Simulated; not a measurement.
# Ge6Ru6Mg, PBE: a self-consistent calculation at fixed positions

Program: an electronic-structure code (development build), plane waves with its own PAW datasets. The cell is a slab in vacuum. It was generated, and needn't be a real material.

## Input

Lengths are in Å, energies in eV and positions fractional. Keys for the starting density, mixing and convergence are left out.

```yaml
crystal:
  lattice:
    - [5.137329, 0.0, 0.0]
    - [0.205943, -7.978526, 0.0]
    - [0.0, 0.0, 15.549238]
  atoms:
    - { symbol: Ge, position: [0.416375, 0.00298, 0.129309] }
    - { symbol: Ge, position: [0.913509, 0.006708, 0.23588] }
    - { symbol: Ru, position: [0.180571, 0.269213, 0.197729] }
    - { symbol: Ru, position: [0.674614, 0.257994, 0.199362] }
    - { symbol: Ru, position: [0.418629, 0.261768, 0.066257] }
    - { symbol: Ru, position: [0.711394, 0.764161, 0.200335] }
    - { symbol: Ru, position: [0.193189, 0.747752, 0.182817] }
    - { symbol: Ru, position: [0.413842, 0.771131, 0.042752] }
    - { symbol: Ge, position: [0.896209, 0.349107, 0.053118] }
    - { symbol: Ge, position: [0.930198, 0.685232, 0.044282] }
    - { symbol: Mg, position: [0.884535, 0.003633, 0.055121] }
    - { symbol: Ge, position: [0.388768, 0.527134, 0.142206] }
    - { symbol: Ge, position: [0.956061, 0.487781, 0.243607] }
kpoints:
  mp_grid: { grid: [4, 3, 1], shift: [0.0, 0.5, 0.0] }
magnetization:
  spin_polarized: false
scf:
  occupations: { method: fermi_dirac }
  lower_state_search: "off"
hamiltonian:
  pseudopotentials: { kind: paw }
  xc: pbe
basis:
  ecutwfc: 420
```

## Result

- Free energy: -62957.2531 eV per cell, -4842.8656 eV per atom (its zero depends on the PAW datasets)
- Energy extrapolated to zero smearing: -62957.0632 eV per cell
- Valence electrons: 190
- k-points at the start of the run: 7
- Spin: not polarised

Electrons near each atom are the smooth valence density's integral over a sphere (radii in Å: Ge 1.40, Ru 1.40, Mg 1.40). The spheres may overlap, only waves up to 11 Å⁻¹ are summed, and the values aren't ionic charges.

| Atom | Electrons |
|---|---|
| Ge 1 | 13.60 |
| Ge 2 | 13.26 |
| Ru 3 | 15.68 |
| Ru 4 | 15.46 |
| Ru 5 | 15.51 |
| Ru 6 | 15.35 |
| Ru 7 | 15.78 |
| Ru 8 | 15.30 |
| Ge 9 | 12.93 |
| Ge 10 | 12.97 |
| Mg 11 | 8.99 |
| Ge 12 | 13.77 |
| Ge 13 | 13.32 |

Long-wave Fourier components of the smooth valence density, as its integral over the cell times exp(-iG·r), in electrons:

| h k l | d, Å | Re | Im |
|---|---|---|---|
| 0 0 1 | 15.549 | 106 | -129 |
| 0 1 0 | 7.979 | -3.88 | 1.58 |
| 0 0 2 | 7.775 | -23.6 | -106 |
| 0 1 1 | 7.099 | -4.19 | 6.79 |
| 0 1 -1 | 7.099 | 1.17 | 1.73 |
| 0 1 2 | 5.568 | 0.84 | 7.16 |
| 0 1 -2 | 5.568 | 0.91 | 6.23 |
| 0 0 3 | 5.183 | -37.8 | -11.6 |
| 1 0 0 | 5.136 | 7.09 | 0.67 |
| 1 0 1 | 4.877 | -5.43 | -13.1 |
| 1 0 -1 | 4.877 | -7.52 | 3.36 |
| 1 1 0 | 4.370 | -4.41 | 6.93 |
| 0 1 3 | 4.346 | 1.10 | 2.12 |
| 0 1 -3 | 4.346 | -2.87 | 5.51 |

This state isn't known to be the ground state.
